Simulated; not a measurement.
# Ge2Pt2Se2, PBE: a self-consistent calculation at fixed positions

Program: an electronic-structure code (development build), plane waves with its own PAW datasets. The cell is a known structure type with other elements put in, then strained and with its atoms displaced. It was generated, and needn't be a real material.

## Input

Lengths are in Å, energies in eV and positions fractional. Keys for the starting density, mixing and convergence are left out.

```yaml
crystal:
  lattice:
    - [3.890257, -0.019266, -0.007661]
    - [-0.019266, 3.729752, -0.081054]
    - [-0.017108, -0.180999, 8.228707]
  atoms:
    - { symbol: Ge, position: [0.018845, 0.996803, 0.985628] }
    - { symbol: Ge, position: [0.484786, 0.526118, 0.014971] }
    - { symbol: Pt, position: [0.012857, 0.466291, 0.265284] }
    - { symbol: Pt, position: [0.457252, 0.019247, 0.729928] }
    - { symbol: Se, position: [0.993249, 0.483172, 0.638829] }
    - { symbol: Se, position: [0.486865, 0.968398, 0.382495] }
kpoints:
  mp_grid: { grid: [5, 5, 3], shift: [0.0, 0.0, 0.0] }
magnetization:
  spin_polarized: false
scf:
  occupations: { method: fermi_dirac }
  lower_state_search: "off"
hamiltonian:
  pseudopotentials: { kind: paw }
  xc: pbe
basis:
  ecutwfc: 420
```

## Result

- Free energy: -44573.2036 eV per cell, -7428.8673 eV per atom (its zero depends on the PAW datasets)
- Energy extrapolated to zero smearing: -44573.1560 eV per cell
- Valence electrons: 96
- k-points at the start of the run: 38
- Spin: not polarised

Electrons near each atom are the smooth valence density's integral over a sphere (radii in Å: Ge 1.40, Pt 1.40, Se 1.40). The spheres may overlap, only waves up to 11 Å⁻¹ are summed, and the values aren't ionic charges.

| Atom | Electrons |
|---|---|
| Ge 1 | 12.83 |
| Ge 2 | 12.83 |
| Pt 3 | 16.72 |
| Pt 4 | 16.79 |
| Se 5 | 14.76 |
| Se 6 | 14.73 |

Long-wave Fourier components of the smooth valence density, as the integral over the cell of the density times exp(-iG·r), in electrons:

| h k l | d, Å | Re | Im |
|---|---|---|---|
| 0 0 1 | 8.223 | 1.64 | 1.28 |
| 0 0 2 | 4.111 | -5.57 | -0.74 |
| 1 0 0 | 3.890 | 0.45 | -7.39 |
| 0 1 0 | 3.727 | 0.15 | -1.16 |
| 1 0 -1 | 3.522 | 0.18 | 3.85 |
| 1 0 1 | 3.510 | 2.65 | -6.43 |
| 0 1 -1 | 3.452 | -2.79 | -7.64 |
| 0 1 1 | 3.340 | 0.32 | 10.1 |
| 1 0 -2 | 2.832 | -4.04 | 14.2 |
| 0 1 -2 | 2.823 | 5.63 | -13.9 |
| 1 0 2 | 2.820 | -2.43 | -11.4 |
| 0 0 3 | 2.741 | 38.8 | -2.82 |
| 1 -1 0 | 2.705 | -20.7 | 1.95 |
| 0 1 2 | 2.703 | 0.09 | 24.0 |

This state isn't known to be the ground state.
